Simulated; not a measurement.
# As4Se, PBE: a self-consistent calculation at fixed positions

Program: an electronic-structure code (development build), plane waves with its own PAW datasets. The cell is a known structure type with other elements put in, at an estimated volume. It was generated, and needn't be a real material.

## Input

Lengths are in Å, energies in eV and positions fractional. Keys for the starting density, mixing and convergence are left out.

```yaml
crystal:
  lattice:
    - [0.0, 4.654063, 4.654063]
    - [4.654063, 0.0, 4.654063]
    - [4.654063, 4.654063, 0.0]
  atoms:
    - { symbol: As, position: [0.12, 0.12, 0.12] }
    - { symbol: As, position: [0.64, 0.12, 0.12] }
    - { symbol: As, position: [0.12, 0.12, 0.64] }
    - { symbol: As, position: [0.12, 0.64, 0.12] }
    - { symbol: Se, position: [0.0, 0.0, 0.0] }
kpoints:
  mp_grid: { grid: [4, 4, 4], shift: [0.0, 0.0, 0.0] }
magnetization:
  spin_polarized: false
scf:
  occupations: { method: fermi_dirac }
  lower_state_search: "off"
hamiltonian:
  pseudopotentials: { kind: paw }
  xc: pbe
basis:
  ecutwfc: 420
```

## Result

- Free energy: -24879.4009 eV per cell, -4975.8802 eV per atom (its zero depends on the PAW datasets)
- Energy extrapolated to zero smearing: -24879.3701 eV per cell
- Valence electrons: 76
- k-points at the start of the run: 8
- Spin: not polarised

Electrons near each atom are the smooth valence density's integral over a sphere (radii in Å: As 1.40, Se 1.40). The spheres may overlap, only waves up to 11 Å⁻¹ are summed, and the values aren't ionic charges.

| Atom | Electrons |
|---|---|
| As 1 | 14.42 |
| As 2 | 14.42 |
| As 3 | 14.42 |
| As 4 | 14.42 |
| Se 5 | 17.71 |

Long-wave Fourier components of the smooth valence density, as its integral over the cell times exp(-iG·r), in electrons:

| h k l | d, Å | Re | Im |
|---|---|---|---|
| 0 0 1 | 5.374 | 33.9 | -16.6 |
| 0 1 0 | 5.374 | 33.9 | -16.6 |
| 1 0 0 | 5.374 | 33.9 | -16.6 |
| 1 1 1 | 5.374 | 33.9 | 16.6 |
| 0 1 1 | 4.654 | 16.4 | 0.00 |
| 1 0 1 | 4.654 | 16.4 | 0.00 |
| 1 1 0 | 4.654 | 16.4 | 0.00 |
| 1 2 1 | 3.291 | 11.6 | 0.00 |
| 2 1 1 | 3.291 | 11.6 | 0.00 |
| 0 1 -1 | 3.291 | 11.6 | 0.00 |
| 1 0 -1 | 3.291 | 11.6 | 0.00 |
| 1 1 2 | 3.291 | 11.6 | 0.00 |
| 1 -1 0 | 3.291 | 11.6 | 0.00 |
| 0 1 2 | 2.807 | -2.53 | -13.9 |

This state isn't known to be the ground state.
